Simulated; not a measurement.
# SrN2CPt, a composed functional: a self-consistent calculation at fixed positions

Program: an electronic-structure code (development build), plane waves with its own PAW datasets. The cell is a crystal's, with a point defect. It was generated, and needn't be a real material.

## Input

Lengths are in Å, energies in eV and positions fractional. Keys for the starting density, mixing and convergence are left out.

```yaml
crystal:
  lattice:
    - [2.168411, 3.715229, 0.108276]
    - [-2.082713, 3.665751, -0.019792]
    - [-1.949813, 1.269829, 5.486199]
  atoms:
    - { symbol: Sr, position: [0.483914, 0.991056, 0.488705] }
    - { symbol: "N", position: [0.088321, 0.834798, 0.264189] }
    - { symbol: "N", position: [0.906764, 0.137775, 0.74927] }
    - { symbol: C, position: [0.049613, 0.936637, 0.016701] }
    - { symbol: Pt, position: [0.293897, 0.379197, 0.921541] }
kpoints:
  mp_grid: { grid: [5, 5, 3], shift: [0.0, 0.5, 0.0] }
magnetization:
  spin_polarized: false
scf:
  occupations: { method: fermi_dirac }
  lower_state_search: "off"
hamiltonian:
  pseudopotentials: { kind: paw }
  xc: { exchange: { b88: 0.49, rpw86: 0.51 }, correlation: lyp }
basis:
  ecutwfc: 420
```

## Result

- Free energy: -17164.4347 eV per cell, -3432.8869 eV per atom (its zero depends on the PAW datasets)
- Energy extrapolated to zero smearing: -17164.3965 eV per cell
- Valence electrons: 42
- k-points at the start of the run: 38
- Spin: not polarised

Electrons near each atom are the smooth valence density's integral over a sphere (radii in Å: Sr 1.40, N 1.02, C 1.06, Pt 1.40). The spheres may overlap, only waves up to 11 Å⁻¹ are summed, and the values aren't ionic charges.

| Atom | Electrons |
|---|---|
| Sr 1 | 8.01 |
| N 2 | 4.97 |
| N 3 | 4.75 |
| C 4 | 4.17 |
| Pt 5 | 16.80 |

Long-wave Fourier components of the smooth valence density, as its integral over the cell times exp(-iG·r), in electrons:

| h k l | d, Å | Re | Im |
|---|---|---|---|
| 0 0 1 | 5.527 | 8.84 | 6.36 |
| 1 0 0 | 3.675 | -0.13 | -13.6 |
| 1 1 0 | 3.584 | -1.70 | 11.3 |
| 0 1 1 | 3.530 | -1.04 | -11.6 |
| 1 1 1 | 3.399 | 0.00 | 7.98 |
| 0 1 0 | 3.386 | 2.97 | -6.63 |
| 1 0 -1 | 3.313 | 2.84 | -8.58 |
| 1 0 1 | 2.857 | 4.51 | -10.1 |
| 0 0 2 | 2.764 | 5.21 | 8.93 |
| 1 1 -1 | 2.725 | 3.43 | 10.3 |
| 0 1 2 | 2.685 | 3.36 | -8.47 |
| 0 1 -1 | 2.502 | -15.7 | -2.03 |
| 1 1 2 | 2.494 | -16.1 | -0.49 |
| 1 0 -2 | 2.400 | -14.7 | -3.08 |

This state isn't known to be the ground state.
